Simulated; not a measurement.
# Ni3Si, PBE: a self-consistent calculation at fixed positions

Program: an electronic-structure code (development build), plane waves with its own PAW datasets. The cell is a known structure type with other elements put in, at an estimated volume. It was generated, and needn't be a real material.

## Input

Lengths are in Å, energies in eV and positions fractional. Keys for the starting density, mixing and convergence are left out.

```yaml
crystal:
  lattice:
    - [0.0, 2.80044388, 2.80044388]
    - [2.80044388, 0.0, 2.80044388]
    - [2.80044388, 2.80044388, 0.0]
  atoms:
    - { symbol: Ni, position: [0.5, 0.5, 0.5], spin: 2.0 }
    - { symbol: Ni, position: [0.25, 0.25, 0.25], spin: 2.0 }
    - { symbol: Ni, position: [0.75, 0.75, 0.75], spin: 2.0 }
    - { symbol: Si, position: [0.0, 0.0, 0.0] }
kpoints:
  mp_grid: { grid: [6, 6, 6], shift: [0.0, 0.0, 0.0] }
magnetization:
  spin_polarized: true
scf:
  occupations: { method: fermi_dirac }
hamiltonian:
  pseudopotentials: { kind: paw }
  xc: pbe
basis:
  ecutwfc: 420
```

## Result

- Free energy: -18156.4797 eV per cell, -4539.1199 eV per atom (its zero depends on the PAW datasets)
- Energy extrapolated to zero smearing: -18156.4257 eV per cell
- Valence electrons: 58
- k-points at the start of the run: 16
- Spin: collinear, with every site's spin moment under 0.01 μB

Electrons near each atom are the smooth valence density's integral over a sphere (radii in Å: Ni 1.38, Si 1.40). The spheres may overlap, only waves up to 11 Å⁻¹ are summed, and the values aren't ionic charges.

| Atom | Electrons |
|---|---|
| Ni 1 | 17.98 |
| Ni 2 | 18.05 |
| Ni 3 | 18.05 |
| Si 4 | 3.74 |

Long-wave Fourier components of the smooth valence density, as its integral over the cell times exp(-iG·r), in electrons:

| h k l | d, Å | Re | Im |
|---|---|---|---|
| 0 0 1 | 3.234 | -12.8 | 0.00 |
| 0 1 0 | 3.234 | -12.8 | 0.00 |
| 1 0 0 | 3.234 | -12.8 | 0.00 |
| 1 1 1 | 3.234 | -12.8 | 0.00 |
| 0 1 1 | 2.800 | -12.3 | 0.00 |
| 1 0 1 | 2.800 | -12.3 | 0.00 |
| 1 1 0 | 2.800 | -12.3 | 0.00 |
| 0 1 -1 | 1.980 | 31.1 | 0.00 |
| 1 0 -1 | 1.980 | 31.1 | 0.00 |
| 1 1 2 | 1.980 | 31.1 | 0.00 |
| 1 2 1 | 1.980 | 31.1 | 0.00 |
| 1 -1 0 | 1.980 | 31.1 | 0.00 |
| 2 1 1 | 1.980 | 31.1 | 0.00 |
| 0 1 2 | 1.689 | -9.14 | 0.00 |

This state isn't known to be the ground state.
